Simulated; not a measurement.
# Fe2O6Pb2, PBE +U: a self-consistent calculation at fixed positions

Program: an electronic-structure code (development build), plane waves with its own PAW datasets. The cell is a known structure type with other elements put in, at an estimated volume. It was generated, and needn't be a real material.

## Input

Lengths are in Å, energies in eV and positions fractional. Keys for the starting density, mixing and convergence are left out.

```yaml
crystal:
  lattice:
    - [3.84252181, 0.0, 0.0]
    - [0.0, 3.84252181, 0.0]
    - [0.0, 0.0, 7.68504362]
  atoms:
    - { symbol: Fe, position: [0.0, 0.0, 0.0], spin: 4.0 }
    - { symbol: Fe, position: [0.0, 0.0, 0.5], spin: 4.0 }
    - { symbol: O, position: [0.5, 0.0, 0.0] }
    - { symbol: O, position: [0.5, 0.0, 0.5] }
    - { symbol: O, position: [0.0, 0.5, 0.0] }
    - { symbol: O, position: [0.0, 0.5, 0.5] }
    - { symbol: O, position: [0.0, 0.0, 0.25] }
    - { symbol: O, position: [0.0, 0.0, 0.75] }
    - { symbol: Pb, position: [0.5, 0.5, 0.25] }
    - { symbol: Pb, position: [0.5, 0.5, 0.75] }
kpoints:
  mp_grid: { grid: [5, 5, 3], shift: [0.0, 0.0, 0.5] }
magnetization:
  spin_polarized: true
scf:
  occupations: { method: fermi_dirac, width: 0.0598 }
hamiltonian:
  pseudopotentials: { kind: paw }
  xc: pbe
  hubbard:
    projectors: all-electron-ortho-atomic
    sites: [{ species: Fe, l: d, u_eff: 4.16 }]
basis:
  ecutwfc: 420
```

## Result

- Free energy: -36169.2531 eV per cell, -3616.9253 eV per atom (its zero depends on the PAW datasets)
- Energy extrapolated to zero smearing: -36169.2305 eV per cell
- Valence electrons: 96
- k-points at the start of the run: 12
- Spin: collinear
- Total spin moment of the cell: about 8.1 μB

Electrons near each atom are the smooth valence density's integral over a sphere (radii in Å: Fe 1.40, O 0.95, Pb 1.40). The spheres may overlap, only waves up to 11 Å⁻¹ are summed, and the values aren't ionic charges. The spin moments are the program's own, from other spheres that don't overlap.

| Atom | Electrons | Spin moment, μB |
|---|---|---|
| Fe 1 | 16.56 | 3.45 |
| Fe 2 | 16.56 | 3.45 |
| O 3 | 5.68 | 0.08 |
| O 4 | 5.68 | 0.08 |
| O 5 | 5.68 | 0.08 |
| O 6 | 5.68 | 0.08 |
| O 7 | 5.67 | 0.06 |
| O 8 | 5.67 | 0.06 |
| Pb 9 | 11.79 | 0.00 |
| Pb 10 | 11.79 | 0.00 |

Long-wave Fourier components of the smooth valence density, as the integral over the cell of the density times exp(-iG·r), in electrons:

| h k l | d, Å | Re | Im |
|---|---|---|---|
| 0 0 2 | 3.842 | 16.8 | 0.00 |
| 0 1 0 | 3.842 | 16.7 | 0.00 |
| 1 0 0 | 3.842 | 16.7 | 0.00 |
| 0 1 2 | 2.717 | 26.0 | 0.00 |
| 0 1 -2 | 2.717 | 26.0 | 0.00 |
| 1 0 2 | 2.717 | 26.0 | 0.00 |
| 1 0 -2 | 2.717 | 26.0 | 0.00 |
| 1 1 0 | 2.717 | 26.0 | 0.00 |
| 1 -1 0 | 2.717 | 26.0 | 0.00 |
| 1 1 2 | 2.219 | -12.7 | 0.00 |
| 1 1 -2 | 2.219 | -12.7 | 0.00 |
| 1 -1 2 | 2.219 | -12.7 | 0.00 |
| 1 -1 -2 | 2.219 | -12.7 | 0.00 |
| 0 0 4 | 1.921 | 41.0 | 0.00 |

This state isn't known to be the ground state.
